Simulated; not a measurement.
# SeO4Zn, a composed functional: a self-consistent calculation at fixed positions

Program: an electronic-structure code (development build), plane waves with its own PAW datasets. The cell is a known structure type with other elements put in, at an estimated volume. It was generated, and needn't be a real material.

## Input

Lengths are in Å, energies in eV and positions fractional. Keys for the starting density, mixing and convergence are left out.

```yaml
crystal:
  lattice:
    - [0.0, 3.671268, 3.671268]
    - [3.671268, 0.0, 3.671268]
    - [3.671268, 3.671268, 0.0]
  atoms:
    - { symbol: Se, position: [0.0, 0.0, 0.0] }
    - { symbol: O, position: [0.88, 0.88, 0.88] }
    - { symbol: O, position: [0.88, 0.88, 0.36] }
    - { symbol: O, position: [0.36, 0.88, 0.88] }
    - { symbol: O, position: [0.88, 0.36, 0.88] }
    - { symbol: Zn, position: [0.75, 0.75, 0.75] }
kpoints:
  mp_grid: { grid: [3, 3, 3], shift: [0, 0, 0] }
magnetization:
  spin_polarized: false
scf:
  occupations: { method: fermi_dirac }
hamiltonian:
  pseudopotentials: { kind: paw }
  xc: { preset: r2scan0, exx: 0.202 }
basis:
  ecutwfc: 500
```

## Result

The hybrid ran on the mesh above. Its free energy and density were then corrected to a 4×4×4 mesh, by adding the change that an r2SCAN run showed between the two meshes.

- Free energy: -11066.3312 eV per cell, -1844.3885 eV per atom (its zero depends on the PAW datasets)
- Valence electrons: 52
- k-points at the start of the run: 4
- Spin: not polarised

Electrons near each atom are the smooth valence density's integral over a sphere (radii in Å: Se 1.40, O 0.95, Zn 1.40). The spheres may overlap, only waves up to 11 Å⁻¹ are summed, and the values aren't ionic charges.

| Atom | Electrons |
|---|---|
| Se 1 | 20.49 |
| O 2 | 6.22 |
| O 3 | 6.22 |
| O 4 | 6.22 |
| O 5 | 6.22 |
| Zn 6 | 14.83 |

Long-wave Fourier components of the smooth valence density, as the integral over the cell of the density times exp(-iG·r), in electrons:

| h k l | d, Å | Re | Im |
|---|---|---|---|
| 0 0 1 | 4.239 | 20.6 | 16.5 |
| 0 1 0 | 4.239 | 20.6 | 16.5 |
| 1 0 0 | 4.239 | 20.6 | 16.5 |
| 1 1 1 | 4.239 | 20.6 | -16.5 |
| 0 1 1 | 3.671 | 3.74 | 0.00 |
| 1 0 1 | 3.671 | 3.74 | 0.00 |
| 1 1 0 | 3.671 | 3.74 | 0.00 |
| 1 2 1 | 2.596 | 17.3 | 0.00 |
| 2 1 1 | 2.596 | 17.3 | 0.00 |
| 0 1 -1 | 2.596 | 17.3 | 0.00 |
| 1 0 -1 | 2.596 | 17.3 | 0.00 |
| 1 1 2 | 2.596 | 17.3 | 0.00 |
| 1 -1 0 | 2.596 | 17.3 | 0.00 |
| 1 2 2 | 2.214 | 3.70 | 1.88 |

This state isn't known to be the ground state.
